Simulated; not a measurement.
# Cu2Ni2Se2, B3LYP5: a self-consistent calculation at fixed positions

Program: an electronic-structure code (development build), plane waves with its own PAW datasets. The cell is a known structure type with other elements put in, at an estimated volume. It was generated, and needn't be a real material.

## Input

Lengths are in Å, energies in eV and positions fractional. Keys for the starting density, mixing and convergence are left out.

```yaml
crystal:
  lattice:
    - [1.979511, 3.227008, 0.0]
    - [1.979511, -3.227008, 0.0]
    - [0.0, 0.0, -7.770764]
  atoms:
    - { symbol: Cu, position: [0.4328, 0.5672, 0.7514] }
    - { symbol: Cu, position: [0.5672, 0.4328, 0.2514] }
    - { symbol: Ni, position: [0.995, 0.005, 0.5] }
    - { symbol: Ni, position: [0.005, 0.995, 0.0] }
    - { symbol: Se, position: [0.7859, 0.2141, 0.7516] }
    - { symbol: Se, position: [0.2141, 0.7859, 0.2516] }
kpoints:
  mp_grid: { grid: [3, 3, 1], shift: [0, 0, 0] }
magnetization:
  spin_polarized: false
scf:
  occupations: { method: cold, width: 0.0149 }
hamiltonian:
  pseudopotentials: { kind: paw }
  xc: b3lyp5
basis:
  ecutwfc: 420
```

## Result

The hybrid ran on the mesh above. Its free energy and density were then corrected to a 5×5×3 mesh, by adding the change that a BLYP run showed between the two meshes.

- Free energy: -35892.1338 eV per cell, -5982.0223 eV per atom (its zero depends on the PAW datasets)
- Valence electrons: 106
- k-points at the start of the run: 4
- Spin: not polarised

Electrons near each atom are the smooth valence density's integral over a sphere (radii in Å: Cu 1.40, Ni 1.38, Se 1.40). The spheres may overlap, only waves up to 11 Å⁻¹ are summed, and the values aren't ionic charges.

| Atom | Electrons |
|---|---|
| Cu 1 | 18.98 |
| Cu 2 | 18.98 |
| Ni 3 | 17.42 |
| Ni 4 | 17.42 |
| Se 5 | 15.47 |
| Se 6 | 15.47 |

Long-wave Fourier components of the smooth valence density, as its integral over the cell times exp(-iG·r), in electrons:

| h k l | d, Å | Re | Im |
|---|---|---|---|
| 0 0 2 | 3.885 | -26.8 | 1.06 |
| 0 1 0 | 3.375 | 6.03 | 0.00 |
| 1 0 0 | 3.375 | 6.03 | 0.00 |
| 1 -1 0 | 3.227 | 27.7 | 0.00 |
| 0 1 1 | 3.095 | 9.50 | 0.76 |
| 0 1 -1 | 3.095 | -9.50 | 0.76 |
| 1 0 1 | 3.095 | -9.50 | -0.76 |
| 1 0 -1 | 3.095 | 9.50 | -0.76 |
| 1 -1 1 | 2.980 | -31.2 | -1.43 |
| 1 -1 -1 | 2.980 | 31.2 | -1.43 |
| 0 1 2 | 2.548 | 45.3 | -0.35 |
| 0 1 -2 | 2.548 | 45.3 | 0.35 |
| 1 0 2 | 2.548 | 45.3 | -0.35 |
| 1 0 -2 | 2.548 | 45.3 | 0.35 |

This state isn't known to be the ground state.
